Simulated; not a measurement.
# Re, r2SCAN: a self-consistent calculation at fixed positions

Program: an electronic-structure code (development build), plane waves with its own PAW datasets. The cell is a known structure type with other elements put in, at an estimated volume. It was generated, and needn't be a real material.

## Input

Lengths are in Å, energies in eV and positions fractional. Keys for the starting density, mixing and convergence are left out.

```yaml
crystal:
  lattice:
    - [0.0, 1.968879, 1.968879]
    - [1.968879, 0.0, 1.968879]
    - [1.968879, 1.968879, 0.0]
  atoms:
    - { symbol: Re, position: [0.0, 0.0, 0.0] }
kpoints:
  mp_grid: { grid: [8, 8, 8], shift: [0.0, 0.0, 0.0] }
magnetization:
  spin_polarized: false
scf:
  occupations: { method: tetrahedron }
  lower_state_search: "off"
hamiltonian:
  pseudopotentials: { kind: paw }
  xc: r2scan
basis:
  ecutwfc: 500
```

## Result

- Free energy: -10880.7078 eV per cell, -10880.7078 eV per atom (its zero depends on the PAW datasets)
- Valence electrons: 15
- k-points at the start of the run: 29
- Spin: not polarised

Electrons near each atom are the smooth valence density's integral over a sphere (radii in Å: Re 1.40). The spheres may overlap, only waves up to 11 Å⁻¹ are summed, and the values aren't ionic charges.

| Atom | Electrons |
|---|---|
| Re 1 | 13.84 |

Long-wave Fourier components of the smooth valence density, as its integral over the cell times exp(-iG·r), in electrons:

| h k l | d, Å | Re | Im |
|---|---|---|---|
| 0 0 1 | 2.273 | 5.64 | 0.00 |
| 0 1 0 | 2.273 | 5.64 | 0.00 |
| 1 0 0 | 2.273 | 5.64 | 0.00 |
| 1 1 1 | 2.273 | 5.64 | 0.00 |
| 0 1 1 | 1.969 | 4.35 | 0.00 |
| 1 0 1 | 1.969 | 4.35 | 0.00 |
| 1 1 0 | 1.969 | 4.35 | 0.00 |
| 0 1 -1 | 1.392 | 1.85 | 0.00 |
| 1 0 -1 | 1.392 | 1.85 | 0.00 |
| 1 1 2 | 1.392 | 1.85 | 0.00 |
| 1 2 1 | 1.392 | 1.85 | 0.00 |
| 1 -1 0 | 1.392 | 1.85 | 0.00 |
| 2 1 1 | 1.392 | 1.85 | 0.00 |
| 0 1 2 | 1.187 | 0.88 | 0.00 |

This state isn't known to be the ground state.
